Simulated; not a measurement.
# Mo2Al2Si2, PBE: a self-consistent calculation at fixed positions

Program: an electronic-structure code (development build), plane waves with its own PAW datasets. The cell is a known structure type with other elements put in, then strained and with its atoms displaced. It was generated, and needn't be a real material.

## Input

Lengths are in Å, energies in eV and positions fractional. Keys for the starting density, mixing and convergence are left out.

```yaml
crystal:
  lattice:
    - [3.425316, -0.070474, 0.064996]
    - [1.866022, -7.745793, 0.135172]
    - [-0.062863, 0.045632, -3.340025]
  atoms:
    - { symbol: Mo, position: [0.420915, 0.177041, 0.765756] }
    - { symbol: Mo, position: [0.583906, 0.81281, 0.264134] }
    - { symbol: Al, position: [0.186301, 0.587343, 0.764726] }
    - { symbol: Al, position: [0.806802, 0.395457, 0.236052] }
    - { symbol: Si, position: [0.986356, 0.064757, 0.269266] }
    - { symbol: Si, position: [0.031859, 0.940831, 0.77534] }
kpoints:
  mp_grid: { grid: [5, 3, 5], shift: [0.5, 0.5, 0.5] }
magnetization:
  spin_polarized: false
scf:
  occupations: { method: fermi_dirac, width: 0.0132 }
  lower_state_search: "off"
hamiltonian:
  pseudopotentials: { kind: paw }
  xc: pbe
basis:
  ecutwfc: 420
```

## Result

- Free energy: -12255.9690 eV per cell, -2042.6615 eV per atom (its zero depends on the PAW datasets)
- Energy extrapolated to zero smearing: -12255.9679 eV per cell
- Valence electrons: 42
- k-points at the start of the run: 38
- Spin: not polarised

Electrons near each atom are the smooth valence density's integral over a sphere (radii in Å: Mo 1.40, Al 1.40, Si 1.40). The spheres may overlap, only waves up to 11 Å⁻¹ are summed, and the values aren't ionic charges.

| Atom | Electrons |
|---|---|
| Mo 1 | 12.95 |
| Mo 2 | 12.82 |
| Al 3 | 2.07 |
| Al 4 | 2.14 |
| Si 5 | 4.93 |
| Si 6 | 4.90 |

Long-wave Fourier components of the smooth valence density, as its integral over the cell times exp(-iG·r), in electrons:

| h k l | d, Å | Re | Im |
|---|---|---|---|
| 0 1 0 | 7.704 | 12.7 | 0.02 |
| 0 2 0 | 3.852 | -9.07 | -0.82 |
| 1 1 0 | 3.369 | -10.7 | -0.44 |
| 0 0 1 | 3.337 | 0.31 | -0.01 |
| 1 0 0 | 3.312 | -11.5 | 0.05 |
| 0 1 -1 | 3.092 | -12.9 | -1.69 |
| 0 1 1 | 3.034 | 12.8 | -0.78 |
| 1 2 0 | 2.901 | 4.21 | -0.09 |
| 1 -1 0 | 2.797 | 2.26 | -0.13 |
| 0 3 0 | 2.568 | -11.6 | -1.21 |
| 0 2 -1 | 2.555 | -8.99 | -1.45 |
| 0 2 1 | 2.491 | 8.78 | -0.12 |
| 1 1 -1 | 2.422 | 7.37 | 0.82 |
| 1 0 -1 | 2.387 | -5.86 | -0.44 |

This state isn't known to be the ground state.
